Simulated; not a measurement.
# NAsCOH6, r2SCAN: a self-consistent calculation at fixed positions

Program: an electronic-structure code (development build), plane waves with its own PAW datasets. The system is an isolated atom, molecule or cluster in a periodic box.

## Input

Lengths are in Å, energies in eV and positions fractional. Keys for the starting density, mixing and convergence are left out.

```yaml
crystal:
  lattice:
    - [13.540424, 0.0, 0.0]
    - [0.0, 12.298685, 0.0]
    - [0.0, 0.0, 11.573882]
  atoms:
    - { symbol: "N", position: [0.40277729, 0.515586347, 0.455034738] }
    - { symbol: As, position: [0.485867351, 0.506693382, 0.590945698] }
    - { symbol: C, position: [0.606217826, 0.470707012, 0.501162384] }
    - { symbol: O, position: [0.592116368, 0.369385955, 0.440857823] }
    - { symbol: H, position: [0.335457903, 0.505885155, 0.470158588] }
    - { symbol: H, position: [0.425043319, 0.468481457, 0.398166736] }
    - { symbol: H, position: [0.512433536, 0.630672531, 0.607543764] }
    - { symbol: H, position: [0.625972163, 0.52993739, 0.444185347] }
    - { symbol: H, position: [0.664542097, 0.470871787, 0.574602495] }
    - { symbol: H, position: [0.641975713, 0.369327469, 0.392456236] }
kpoints:
  mp_grid: { grid: [1, 1, 1], shift: [0.0, 0.0, 0.0] }
magnetization:
  spin_polarized: false
scf:
  occupations: { method: gaussian, width: 0.1782 }
  lower_state_search: "off"
hamiltonian:
  pseudopotentials: { kind: paw }
  xc: r2scan
basis:
  ecutwfc: 500
```

## Result

- Free energy: -6163.6098 eV per cell, -616.3610 eV per atom (its zero depends on the PAW datasets)
- Energy extrapolated to zero smearing: -6163.6098 eV per cell
- Valence electrons: 36
- k-points at the start of the run: 1
- Spin: not polarised

Electrons near each atom are the smooth valence density's integral over a sphere (radii in Å: N 1.02, As 1.40, C 1.06, O 0.95, H 0.66). The spheres may overlap, only waves up to 11 Å⁻¹ are summed, and the values aren't ionic charges.

| Atom | Electrons |
|---|---|
| N 1 | 5.48 |
| As 2 | 14.43 |
| C 3 | 4.58 |
| O 4 | 6.05 |
| H 5 | 1.13 |
| H 6 | 1.15 |
| H 7 | 0.68 |
| H 8 | 0.99 |
| H 9 | 0.81 |
| H 10 | 1.33 |

Long-wave Fourier components of the smooth valence density, as its integral over the cell times exp(-iG·r), in electrons:

| h k l | d, Å | Re | Im |
|---|---|---|---|
| 1 0 0 | 13.540 | -30.9 | 2.49 |
| 0 1 0 | 12.299 | -32.3 | -4.05 |
| 0 0 1 | 11.574 | -31.2 | 3.78 |
| 1 1 0 | 9.104 | 31.3 | 1.86 |
| 1 -1 0 | 9.104 | 24.3 | -4.12 |
| 1 0 1 | 8.798 | 27.4 | -6.80 |
| 1 0 -1 | 8.798 | 25.8 | 2.05 |
| 0 1 1 | 8.429 | 25.6 | -0.55 |
| 0 1 -1 | 8.429 | 30.4 | 8.08 |
| 1 1 1 | 7.155 | -25.4 | 2.05 |
| 1 1 -1 | 7.155 | -28.8 | -5.37 |
| 1 -1 1 | 7.155 | -23.2 | 9.83 |
| 1 -1 -1 | 7.155 | -18.3 | -1.89 |
| 2 0 0 | 6.770 | 18.8 | -2.92 |

This state isn't known to be the ground state.
